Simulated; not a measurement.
# I2NC5H3Cd2Sb2Ca, RPBE: a self-consistent calculation at fixed positions

Program: an electronic-structure code (development build), plane waves with its own PAW datasets. The cell is a stack of two films. It was generated, and needn't be a real material.

## Input

Lengths are in Å, energies in eV and positions fractional. Keys for the starting density, mixing and convergence are left out.

```yaml
crystal:
  lattice:
    - [9.239966, -0.142149, 0.063313]
    - [1.240729, -4.605265, 0.042886]
    - [0.060537, -0.066787, 8.529784]
  atoms:
    - { symbol: I, position: [0.180929, 0.614263, 0.483723] }
    - { symbol: I, position: [0.825608, 0.317632, 0.287503] }
    - { symbol: "N", position: [0.490305, 0.375426, 0.359622] }
    - { symbol: C, position: [0.36214, 0.374627, 0.318883] }
    - { symbol: C, position: [0.588605, 0.262255, 0.270863] }
    - { symbol: C, position: [0.307845, 0.190118, 0.214955] }
    - { symbol: C, position: [0.563753, 0.067055, 0.147046] }
    - { symbol: H, position: [0.202816, 0.149859, 0.20603] }
    - { symbol: H, position: [0.666083, 0.932713, 0.076399] }
    - { symbol: C, position: [0.421589, 0.015094, 0.128033] }
    - { symbol: H, position: [0.411975, 0.898561, 0.022508] }
    - { symbol: Cd, position: [0.718959, 0.282899, 0.612007] }
    - { symbol: Cd, position: [0.367548, 0.44821, 0.792297] }
    - { symbol: Sb, position: [0.185378, 0.048998, 0.868879] }
    - { symbol: Sb, position: [0.667187, 0.2938, 0.951951] }
    - { symbol: Ca, position: [0.941326, 0.662197, 0.91022] }
kpoints:
  mp_grid: { grid: [2, 4, 2], shift: [0.5, 0.0, 0.0] }
magnetization:
  spin_polarized: false
scf:
  occupations: { method: fermi_dirac, width: 0.0399 }
  lower_state_search: "off"
hamiltonian:
  pseudopotentials: { kind: paw }
  xc: rpbe
basis:
  ecutwfc: 420
```

## Result

- Free energy: -48065.0538 eV per cell, -3004.0659 eV per atom (its zero depends on the PAW datasets)
- Energy extrapolated to zero smearing: -48065.0367 eV per cell
- Valence electrons: 142
- k-points at the start of the run: 8
- Spin: not polarised

Electrons near each atom are the smooth valence density's integral over a sphere (radii in Å: I 1.40, N 1.02, C 1.06, H 0.66, Cd 1.40, Sb 1.40, Ca 1.40). The spheres may overlap, only waves up to 11 Å⁻¹ are summed, and the values aren't ionic charges.

| Atom | Electrons |
|---|---|
| I 1 | 15.10 |
| I 2 | 15.10 |
| N 3 | 5.96 |
| C 4 | 4.79 |
| C 5 | 4.93 |
| C 6 | 4.70 |
| C 7 | 4.56 |
| H 8 | 0.93 |
| H 9 | 0.83 |
| C 10 | 4.72 |
| H 11 | 0.88 |
| Cd 12 | 18.64 |
| Cd 13 | 18.62 |
| Sb 14 | 13.11 |
| Sb 15 | 13.16 |
| Ca 16 | 8.31 |

Long-wave Fourier components of the smooth valence density, as the integral over the cell of the density times exp(-iG·r), in electrons:

| h k l | d, Å | Re | Im |
|---|---|---|---|
| 1 0 0 | 8.885 | -14.9 | 1.15 |
| 0 0 1 | 8.528 | 4.14 | 11.3 |
| 1 0 1 | 6.182 | 6.34 | -2.08 |
| 1 0 -1 | 6.124 | -17.6 | -0.86 |
| 1 1 0 | 4.625 | 36.8 | 21.5 |
| 0 1 0 | 4.585 | -26.6 | -46.0 |
| 2 0 0 | 4.442 | -35.5 | -0.12 |
| 0 0 2 | 4.264 | -7.44 | 23.5 |
| 1 1 1 | 4.101 | -25.5 | 2.78 |
| 0 1 1 | 4.064 | 14.6 | -8.06 |
| 1 1 -1 | 4.032 | -6.36 | -23.6 |
| 0 1 -1 | 4.013 | 21.9 | 7.15 |
| 2 0 1 | 3.955 | 18.9 | -6.31 |
| 2 0 -1 | 3.925 | 7.74 | 16.0 |

This state isn't known to be the ground state.
